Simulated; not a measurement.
# NbCrF6, PBE: a self-consistent calculation at fixed positions

Program: an electronic-structure code (development build), plane waves with its own PAW datasets. The cell matches entry 4030623 of the Crystallography Open Database, at 0.984 times its volume per atom.

## Input

Lengths are in Å, energies in eV and positions fractional. Keys for the starting density, mixing and convergence are left out.

```yaml
crystal:
  lattice:
    - [0.0, 5.511184, 0.0]
    - [5.511184, 0.0, 0.0]
    - [2.755592, 2.755592, -4.204364]
  atoms:
    - { symbol: Nb, position: [0.0, 0.0, 0.0] }
    - { symbol: Cr, position: [0.5, 0.5, 0.0] }
    - { symbol: F, position: [0.244, 0.244, 0.0] }
    - { symbol: F, position: [0.244, 0.756, 0.0] }
    - { symbol: F, position: [0.756, 0.756, 0.0] }
    - { symbol: F, position: [0.756, 0.244, 0.0] }
    - { symbol: F, position: [0.216, 0.216, 0.568] }
    - { symbol: F, position: [0.784, 0.784, 0.432] }
kpoints:
  mp_grid: { grid: [4, 4, 4], shift: [0.0, 0.0, 0.5] }
magnetization:
  spin_polarized: false
scf:
  occupations: { method: gaussian, width: 0.0304 }
  lower_state_search: "off"
hamiltonian:
  pseudopotentials: { kind: paw }
  xc: pbe
basis:
  ecutwfc: 420
```

## Result

- Free energy: -12782.1083 eV per cell, -1597.7635 eV per atom (its zero depends on the PAW datasets)
- Energy extrapolated to zero smearing: -12782.1033 eV per cell
- Valence electrons: 69
- k-points at the start of the run: 11
- Spin: not polarised

Electrons near each atom are the smooth valence density's integral over a sphere (radii in Å: Nb 1.40, Cr 1.40, F 0.96). The spheres may overlap, only waves up to 11 Å⁻¹ are summed, and the values aren't ionic charges.

| Atom | Electrons |
|---|---|
| Nb 1 | 12.91 |
| Cr 2 | 13.40 |
| F 3 | 6.79 |
| F 4 | 6.79 |
| F 5 | 6.79 |
| F 6 | 6.79 |
| F 7 | 6.80 |
| F 8 | 6.80 |

Long-wave Fourier components of the smooth valence density, as its integral over the cell times exp(-iG·r), in electrons:

| h k l | d, Å | Re | Im |
|---|---|---|---|
| 0 1 0 | 4.609 | 1.49 | 0.00 |
| 0 1 1 | 4.609 | 1.49 | 0.00 |
| 1 0 0 | 4.609 | 1.49 | 0.00 |
| 1 0 1 | 4.609 | 1.49 | 0.00 |
| 0 0 1 | 4.204 | 33.3 | 0.00 |
| 1 1 1 | 3.897 | 31.2 | 0.00 |
| 1 -1 0 | 3.897 | 31.2 | 0.00 |
| 1 1 0 | 2.858 | 5.78 | 0.00 |
| 1 1 2 | 2.858 | 5.78 | 0.00 |
| 1 -1 1 | 2.858 | 5.78 | 0.00 |
| 1 -1 -1 | 2.858 | 5.78 | 0.00 |
| 0 2 1 | 2.756 | 4.58 | 0.00 |
| 2 0 1 | 2.756 | 4.58 | 0.00 |
| 0 1 2 | 2.498 | -8.00 | 0.00 |

This state isn't known to be the ground state.
